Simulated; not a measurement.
# In4Au2Ca2Te, HSE06: a self-consistent calculation at fixed positions

Program: an electronic-structure code (development build), plane waves with its own PAW datasets. The cell is a crystal's, with a point defect. It was generated, and needn't be a real material.

## Input

Lengths are in Å, energies in eV and positions fractional. Keys for the starting density, mixing and convergence are left out.

```yaml
crystal:
  lattice:
    - [4.832485, -0.041996, 0.004571]
    - [2.465696, -5.886636, 0.115781]
    - [-0.007609, 0.160442, -8.102963]
  atoms:
    - { symbol: In, position: [0.361178, 0.277196, 0.942565] }
    - { symbol: In, position: [0.631338, 0.725787, 0.442491] }
    - { symbol: In, position: [0.660809, 0.722027, 0.056694] }
    - { symbol: In, position: [0.363087, 0.279095, 0.544566] }
    - { symbol: Au, position: [0.811221, 0.42263, 0.742647] }
    - { symbol: Au, position: [0.199678, 0.57851, 0.242607] }
    - { symbol: Ca, position: [0.067922, 0.857226, 0.754121] }
    - { symbol: Ca, position: [0.930048, 0.145556, 0.256004] }
    - { symbol: Te, position: [0.588959, 0.797249, 0.703212] }
kpoints:
  mp_grid: { grid: [3, 2, 1], shift: [0, 0, 0] }
magnetization:
  spin_polarized: false
scf:
  occupations: { method: methfessel_paxton, width: 0.1091 }
hamiltonian:
  pseudopotentials: { kind: paw }
  xc: hse06
basis:
  ecutwfc: 420
```

## Result

The hybrid ran on the mesh above. Its free energy and density were then corrected to a 4×3×3 mesh, by adding the change that a PBE run showed between the two meshes.

- Free energy: -59327.0620 eV per cell, -6591.8958 eV per atom (its zero depends on the PAW datasets)
- Valence electrons: 126
- k-points at the start of the run: 4
- Spin: not polarised

Electrons near each atom are the smooth valence density's integral over a sphere (radii in Å: In 1.40, Au 1.40, Ca 1.40, Te 1.40). The spheres may overlap, only waves up to 11 Å⁻¹ are summed, and the values aren't ionic charges.

| Atom | Electrons |
|---|---|
| In 1 | 11.36 |
| In 2 | 11.91 |
| In 3 | 11.40 |
| In 4 | 11.40 |
| Au 5 | 18.17 |
| Au 6 | 17.80 |
| Ca 7 | 8.84 |
| Ca 8 | 8.26 |
| Te 9 | 15.27 |

Long-wave Fourier components of the smooth valence density, as its integral over the cell times exp(-iG·r), in electrons:

| h k l | d, Å | Re | Im |
|---|---|---|---|
| 0 0 1 | 8.098 | -4.60 | 13.2 |
| 0 1 0 | 5.862 | -22.7 | 13.1 |
| 0 1 -1 | 4.839 | -5.87 | -6.03 |
| 0 1 1 | 4.662 | 3.45 | 1.58 |
| 1 1 0 | 4.495 | -18.2 | -7.26 |
| 1 0 0 | 4.441 | -11.6 | 6.68 |
| 0 0 2 | 4.049 | -23.1 | -6.99 |
| 1 1 -1 | 3.957 | -18.7 | 12.9 |
| 1 0 1 | 3.916 | -13.2 | -10.2 |
| 1 1 1 | 3.903 | 21.4 | -4.18 |
| 1 0 -1 | 3.872 | 21.4 | 5.94 |
| 0 1 -2 | 3.394 | 1.55 | -10.0 |
| 0 1 2 | 3.272 | 14.5 | -8.12 |
| 1 2 0 | 3.064 | 18.1 | -9.11 |

This state isn't known to be the ground state.
